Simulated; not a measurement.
# Cd8F16, PBE: a self-consistent calculation at fixed positions

Program: an electronic-structure code (development build), plane waves with its own PAW datasets. The cell is a crystal's, with a point defect. It was generated, and needn't be a real material.

## Input

Lengths are in Å, energies in eV and positions fractional. Keys for the starting density, mixing and convergence are left out.

```yaml
crystal:
  lattice:
    - [0.132453, 5.281701, 5.384264]
    - [5.152055, 0.188652, 5.328065]
    - [5.457414, 5.530861, -0.116707]
  atoms:
    - { symbol: Cd, position: [0.003977, 0.003619, 0.978305] }
    - { symbol: F, position: [0.982837, 0.50312, 0.010303] }
    - { symbol: Cd, position: [0.512726, 0.968699, 0.005966] }
    - { symbol: Cd, position: [0.464803, 0.036677, 0.515332] }
    - { symbol: Cd, position: [0.507971, 0.494086, 0.974521] }
    - { symbol: Cd, position: [0.494908, 0.507533, 0.51083] }
    - { symbol: Cd, position: [0.00394, 0.985285, 0.509825] }
    - { symbol: Cd, position: [0.974122, 0.521627, 0.493045] }
    - { symbol: F, position: [0.128678, 0.122644, 0.125518] }
    - { symbol: F, position: [0.123983, 0.633858, 0.126724] }
    - { symbol: F, position: [0.633967, 0.133988, 0.093146] }
    - { symbol: F, position: [0.614296, 0.133493, 0.645109] }
    - { symbol: F, position: [0.614205, 0.626851, 0.119793] }
    - { symbol: F, position: [0.632317, 0.619705, 0.611022] }
    - { symbol: F, position: [0.129502, 0.111779, 0.624066] }
    - { symbol: F, position: [0.146769, 0.620579, 0.631013] }
    - { symbol: F, position: [0.368145, 0.40021, 0.379604] }
    - { symbol: Cd, position: [0.369381, 0.873, 0.380521] }
    - { symbol: F, position: [0.827667, 0.410842, 0.39987] }
    - { symbol: F, position: [0.856757, 0.336815, 0.908688] }
    - { symbol: F, position: [0.865275, 0.893144, 0.382059] }
    - { symbol: F, position: [0.852161, 0.863275, 0.926321] }
    - { symbol: F, position: [0.376844, 0.348874, 0.891775] }
    - { symbol: F, position: [0.408091, 0.878993, 0.856759] }
kpoints:
  mp_grid: { grid: [3, 3, 3], shift: [0.5, 0.5, 0.5] }
magnetization:
  spin_polarized: false
scf:
  occupations: { method: fermi_dirac }
  lower_state_search: "off"
hamiltonian:
  pseudopotentials: { kind: paw }
  xc: pbe
basis:
  ecutwfc: 420
```

## Result

- Free energy: -78957.8678 eV per cell, -3289.9112 eV per atom (its zero depends on the PAW datasets)
- Energy extrapolated to zero smearing: -78957.7142 eV per cell
- Valence electrons: 272
- k-points at the start of the run: 14
- Spin: not polarised

Electrons near each atom are the smooth valence density's integral over a sphere (radii in Å: Cd 1.40, F 0.96). The spheres may overlap, only waves up to 11 Å⁻¹ are summed, and the values aren't ionic charges.

| Atom | Electrons |
|---|---|
| Cd 1 | 18.84 |
| F 2 | 6.38 |
| Cd 3 | 19.05 |
| Cd 4 | 18.83 |
| Cd 5 | 18.72 |
| Cd 6 | 19.23 |
| Cd 7 | 18.88 |
| Cd 8 | 18.65 |
| F 9 | 6.61 |
| F 10 | 6.67 |
| F 11 | 6.72 |
| F 12 | 6.72 |
| F 13 | 6.68 |
| F 14 | 6.76 |
| F 15 | 6.74 |
| F 16 | 6.68 |
| F 17 | 6.70 |
| Cd 18 | 19.49 |
| F 19 | 6.74 |
| F 20 | 6.75 |
| F 21 | 6.70 |
| F 22 | 6.69 |
| F 23 | 6.67 |
| F 24 | 6.74 |

Long-wave Fourier components of the smooth valence density, as its integral over the cell times exp(-iG·r), in electrons:

| h k l | d, Å | Re | Im |
|---|---|---|---|
| 0 0 1 | 6.403 | -17.2 | -0.53 |
| 1 1 1 | 6.221 | 0.68 | 12.6 |
| 1 0 0 | 6.009 | -23.1 | -5.25 |
| 0 1 0 | 5.924 | 18.5 | 11.2 |
| 1 1 0 | 5.412 | 13.9 | -13.4 |
| 1 0 1 | 5.298 | -9.47 | 12.2 |
| 0 1 1 | 5.223 | 17.8 | -8.19 |
| 1 1 2 | 3.883 | 18.1 | 5.13 |
| 1 0 -1 | 3.820 | -0.57 | 13.1 |
| 0 1 -1 | 3.804 | -0.39 | -6.06 |
| 2 1 1 | 3.769 | 18.7 | 5.39 |
| 1 2 1 | 3.700 | -18.2 | -14.8 |
| 1 -1 0 | 3.575 | 3.05 | -10.3 |
| 1 1 -1 | 3.311 | 12.2 | 2.75 |

This state isn't known to be the ground state.
